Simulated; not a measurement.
# NdRh2Ge2, r2SCAN: a self-consistent calculation at fixed positions

Program: an electronic-structure code (development build), plane waves with its own PAW datasets. The cell is strained, with displaced atoms. It was generated, and needn't be a real material.

## Input

Lengths are in Å, energies in eV and positions fractional. Keys for the starting density, mixing and convergence are left out.

```yaml
crystal:
  lattice:
    - [-0.017769, 4.100554, 0.016099]
    - [4.033057, -0.017769, 0.008361]
    - [1.997212, 2.021307, -4.987236]
  atoms:
    - { symbol: Nd, position: [0.014328, 0.003134, 0.025788] }
    - { symbol: Rh, position: [0.712109, 0.258942, 0.508959] }
    - { symbol: Rh, position: [0.232377, 0.684667, 0.525905] }
    - { symbol: Ge, position: [0.368291, 0.40091, 0.239945] }
    - { symbol: Ge, position: [0.665233, 0.635961, 0.753068] }
kpoints:
  mp_grid: { grid: [5, 5, 4], shift: [0.5, 0.5, 0.0] }
magnetization:
  spin_polarized: false
scf:
  occupations: { method: fermi_dirac, width: 0.0811 }
  lower_state_search: standard
hamiltonian:
  pseudopotentials: { kind: paw }
  xc: r2scan
basis:
  ecutwfc: 500
```

## Result

- Free energy: -28782.2432 eV per cell, -5756.4486 eV per atom (its zero depends on the PAW datasets)
- Energy extrapolated to zero smearing: -28782.1238 eV per cell
- Valence electrons: 76
- k-points at the start of the run: 51
- Spin: not polarised

Electrons near each atom are the smooth valence density's integral over a sphere (radii in Å: Nd 1.40, Rh 1.40, Ge 1.40). The spheres may overlap, only waves up to 11 Å⁻¹ are summed, and the values aren't ionic charges.

| Atom | Electrons |
|---|---|
| Nd 1 | 11.61 |
| Rh 2 | 16.65 |
| Rh 3 | 16.77 |
| Ge 4 | 13.65 |
| Ge 5 | 13.77 |

Long-wave Fourier components of the smooth valence density, as its integral over the cell times exp(-iG·r), in electrons:

| h k l | d, Å | Re | Im |
|---|---|---|---|
| 0 0 1 | 4.999 | -17.2 | 1.48 |
| 1 0 0 | 3.804 | -6.10 | 0.29 |
| 1 0 1 | 3.783 | -6.89 | -0.42 |
| 0 1 0 | 3.746 | -13.4 | 0.64 |
| 0 1 1 | 3.735 | -2.50 | 0.23 |
| 1 -1 0 | 2.888 | 4.85 | -0.19 |
| 1 1 1 | 2.863 | 4.26 | -10.3 |
| 1 0 -1 | 2.596 | 19.2 | -1.33 |
| 1 0 2 | 2.576 | 10.9 | -2.55 |
| 0 1 -1 | 2.574 | 21.4 | 0.66 |
| 0 1 2 | 2.564 | 14.5 | -2.50 |
| 1 -1 -1 | 2.503 | 19.7 | 2.36 |
| 0 0 2 | 2.500 | 4.73 | -6.22 |
| 1 -1 1 | 2.498 | 25.6 | -2.89 |

This state isn't known to be the ground state.
